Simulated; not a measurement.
# Sn2As2Na2, a composed functional: a self-consistent calculation at fixed positions

Program: an electronic-structure code (development build), plane waves with its own PAW datasets. The cell is disordered. It was generated, and needn't be a real material.

## Input

Lengths are in Å, energies in eV and positions fractional. Keys for the starting density, mixing and convergence are left out.

```yaml
crystal:
  lattice:
    - [5.044802, 0.197805, -0.872395]
    - [-0.040617, 5.69836, -0.402799]
    - [-0.356171, -0.449471, 6.242914]
  atoms:
    - { symbol: Sn, position: [0.407865, 0.545446, 0.465632] }
    - { symbol: Sn, position: [0.867273, 0.805904, 0.364019] }
    - { symbol: As, position: [0.343438, 0.040624, 0.287743] }
    - { symbol: As, position: [0.440615, 0.69817, 0.940637] }
    - { symbol: Na, position: [0.791185, 0.273451, 0.117698] }
    - { symbol: Na, position: [0.195928, 0.186563, 0.746946] }
kpoints:
  mp_grid: { grid: [4, 3, 3], shift: [0.0, 0.5, 0.0] }
magnetization:
  spin_polarized: false
scf:
  occupations: { method: fermi_dirac }
  lower_state_search: "off"
hamiltonian:
  pseudopotentials: { kind: paw }
  xc: { exchange: r2scan, correlation: pbe }
basis:
  ecutwfc: 500
```

## Result

- Free energy: -24781.4663 eV per cell, -4130.2444 eV per atom (its zero depends on the PAW datasets)
- Energy extrapolated to zero smearing: -24781.4074 eV per cell
- Valence electrons: 76
- k-points at the start of the run: 19
- Spin: not polarised

Electrons near each atom are the smooth valence density's integral over a sphere (radii in Å: Sn 1.40, As 1.40, Na 1.40). The spheres may overlap, only waves up to 11 Å⁻¹ are summed, and the values aren't ionic charges.

| Atom | Electrons |
|---|---|
| Sn 1 | 12.08 |
| Sn 2 | 12.11 |
| As 3 | 13.91 |
| As 4 | 13.82 |
| Na 5 | 8.22 |
| Na 6 | 8.20 |

Long-wave Fourier components of the smooth valence density, as the integral over the cell of the density times exp(-iG·r), in electrons:

| h k l | d, Å | Re | Im |
|---|---|---|---|
| 0 0 1 | 6.048 | -4.31 | -17.1 |
| 0 1 0 | 5.655 | 3.28 | 8.36 |
| 1 0 0 | 4.988 | -16.3 | -13.0 |
| 0 1 -1 | 4.441 | -2.51 | 6.76 |
| 1 0 -1 | 4.358 | -12.1 | 4.06 |
| 0 1 1 | 3.877 | 2.27 | -12.1 |
| 1 1 0 | 3.763 | 4.73 | -12.7 |
| 1 -1 0 | 3.719 | 10.9 | 4.51 |
| 1 1 -1 | 3.647 | 2.13 | -18.8 |
| 1 0 1 | 3.483 | 4.34 | 4.11 |
| 1 -1 -1 | 3.285 | -1.80 | 1.17 |
| 1 -1 1 | 3.062 | -28.0 | 15.4 |
| 0 0 2 | 3.024 | -1.12 | 16.1 |
| 1 0 -2 | 2.889 | -18.9 | 14.6 |

This state isn't known to be the ground state.
